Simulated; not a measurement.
# Eu2As2Ag2, PBE +U: a self-consistent calculation at fixed positions

Program: an electronic-structure code (development build), plane waves with its own PAW datasets. The cell matches entry 7209306 of the Crystallography Open Database, at 1.046 times its volume per atom.

## Input

Lengths are in Å, energies in eV and positions fractional. Keys for the starting density, mixing and convergence are left out.

```yaml
crystal:
  lattice:
    - [4.58381837, 0.0, 0.0]
    - [-2.29190918, 3.96970242, 0.0]
    - [0.0, 0.0, 8.22874569]
  atoms:
    - { symbol: Eu, position: [0.0, 0.0, 0.0] }
    - { symbol: Eu, position: [0.0, 0.0, 0.5] }
    - { symbol: As, position: [0.3333, 0.6667, 0.25] }
    - { symbol: As, position: [0.6666, 0.3333, 0.75] }
    - { symbol: Ag, position: [0.3333, 0.6667, 0.75] }
    - { symbol: Ag, position: [0.6666, 0.3333, 0.25] }
kpoints:
  mp_grid: { grid: [5, 5, 3], shift: [0.0, 0.0, 0.0] }
magnetization:
  spin_polarized: true
scf:
  occupations: { method: fermi_dirac }
hamiltonian:
  pseudopotentials: { kind: paw }
  xc: pbe
  hubbard:
    projectors: all-electron-ortho-atomic
    sites: [{ species: Eu, l: f, u: 7.56, j: 0.93 }]
basis:
  ecutwfc: 420
```

## Result

- Free energy: -42430.5237 eV per cell, -7071.7540 eV per atom (its zero depends on the PAW datasets)
- Energy extrapolated to zero smearing: -42430.5148 eV per cell
- Valence electrons: 102
- k-points at the start of the run: 18
- Spin: collinear
- Total spin moment of the cell: about 14.0 μB

Electrons near each atom are the smooth valence density's integral over a sphere (radii in Å: Eu 1.40, As 1.40, Ag 1.40). The spheres may overlap, only waves up to 11 Å⁻¹ are summed, and the values aren't ionic charges. The spin moments are the program's own, from other spheres that don't overlap.

| Atom | Electrons | Spin moment, μB |
|---|---|---|
| Eu 1 | 14.82 | 6.95 |
| Eu 2 | 14.82 | 6.95 |
| As 3 | 14.08 | -0.05 |
| As 4 | 14.08 | -0.05 |
| Ag 5 | 18.14 | -0.01 |
| Ag 6 | 18.14 | -0.01 |

Long-wave Fourier components of the smooth valence density, as its integral over the cell times exp(-iG·r), in electrons:

| h k l | d, Å | Re | Im |
|---|---|---|---|
| 0 0 2 | 4.114 | -29.7 | 0.00 |
| 1 0 0 | 3.970 | -2.81 | -0.01 |
| 1 -1 0 | 3.970 | -2.81 | -0.01 |
| 0 1 0 | 3.970 | -2.80 | 0.00 |
| 1 0 1 | 3.575 | 4.99 | 0.00 |
| 1 0 -1 | 3.575 | -4.99 | 0.00 |
| 1 -1 1 | 3.575 | -4.99 | 0.00 |
| 1 -1 -1 | 3.575 | 4.99 | 0.00 |
| 0 1 1 | 3.575 | -4.99 | 0.00 |
| 0 1 -1 | 3.575 | 4.99 | 0.00 |
| 1 0 2 | 2.857 | 40.7 | 0.01 |
| 1 0 -2 | 2.857 | 40.7 | 0.01 |
| 1 -1 2 | 2.857 | 40.7 | 0.01 |
| 1 -1 -2 | 2.857 | 40.7 | 0.01 |

This state isn't known to be the ground state.
